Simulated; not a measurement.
# Sn4Co2, PBEsol with spin-orbit coupling: a self-consistent calculation at fixed positions

Program: an electronic-structure code (development build), plane waves with its own PAW datasets. The cell is strained, with displaced atoms. It was generated, and needn't be a real material.

## Input

Lengths are in Å, energies in eV and positions fractional. Keys for the starting density, mixing and convergence are left out.

```yaml
crystal:
  lattice:
    - [-3.182805, 3.171499, 2.717674]
    - [3.194301, -3.200458, 2.764861]
    - [3.189271, 3.206925, -2.751453]
  atoms:
    - { symbol: Sn, position: [0.650737, 0.155636, 0.820044] }
    - { symbol: Sn, position: [0.148439, 0.330496, 0.488705] }
    - { symbol: Sn, position: [0.342308, 0.84394, 0.192824] }
    - { symbol: Sn, position: [0.848707, 0.659461, 0.502999] }
    - { symbol: Co, position: [0.240902, 0.241844, 0.994511], spin: 3, spin_axis: [0.60243, 0.60577, -0.51973] }
    - { symbol: Co, position: [0.761513, 0.748861, 0.005769], spin: 3, spin_axis: [0.60243, 0.60577, -0.51973] }
kpoints:
  mp_grid: { grid: [4, 4, 4], shift: [0.0, 0.0, 0.5] }
magnetization:
  noncollinear: true
  spin_orbit: true
scf:
  occupations: { method: fermi_dirac }
hamiltonian:
  pseudopotentials: { kind: paw_fr }
  xc: pbesol
basis:
  ecutwfc: 420
```

## Result

- Free energy: -33994.4931 eV per cell, -5665.7489 eV per atom (its zero depends on the PAW datasets)
- Energy extrapolated to zero smearing: -33994.4320 eV per cell
- Valence electrons: 90
- k-points at the start of the run: 64
- Spin: spinor wavefunctions, with every site's spin moment under 0.01 μB

Electrons near each atom are the smooth valence density's integral over a sphere (radii in Å: Sn 1.40, Co 1.39). The spheres may overlap, only waves up to 11 Å⁻¹ are summed, and the values aren't ionic charges.

| Atom | Electrons |
|---|---|
| Sn 1 | 12.31 |
| Sn 2 | 12.31 |
| Sn 3 | 12.30 |
| Sn 4 | 12.31 |
| Co 5 | 16.66 |
| Co 6 | 16.66 |

Long-wave Fourier components of the smooth valence density, as its integral over the cell times exp(-iG·r), in electrons:

| h k l | d, Å | Re | Im |
|---|---|---|---|
| 0 0 1 | 4.517 | 16.5 | -0.92 |
| 1 -1 0 | 4.507 | 16.6 | -1.72 |
| 0 1 -1 | 4.179 | -0.34 | -0.42 |
| 0 1 0 | 4.168 | 1.58 | -0.29 |
| 1 0 -1 | 4.150 | 0.57 | 0.87 |
| 1 0 0 | 4.136 | 2.34 | -0.16 |
| 1 -1 -1 | 3.192 | 11.8 | -0.99 |
| 1 -1 1 | 3.189 | 13.5 | -0.89 |
| 1 1 -1 | 2.741 | 5.95 | 0.63 |
| 1 -2 1 | 2.541 | 20.1 | -0.46 |
| 0 1 -2 | 2.540 | -22.9 | -0.99 |
| 1 -2 0 | 2.539 | -21.8 | 0.63 |
| 1 0 -2 | 2.534 | 20.5 | 1.10 |
| 0 1 1 | 2.532 | 21.4 | -0.12 |

This state isn't known to be the ground state.
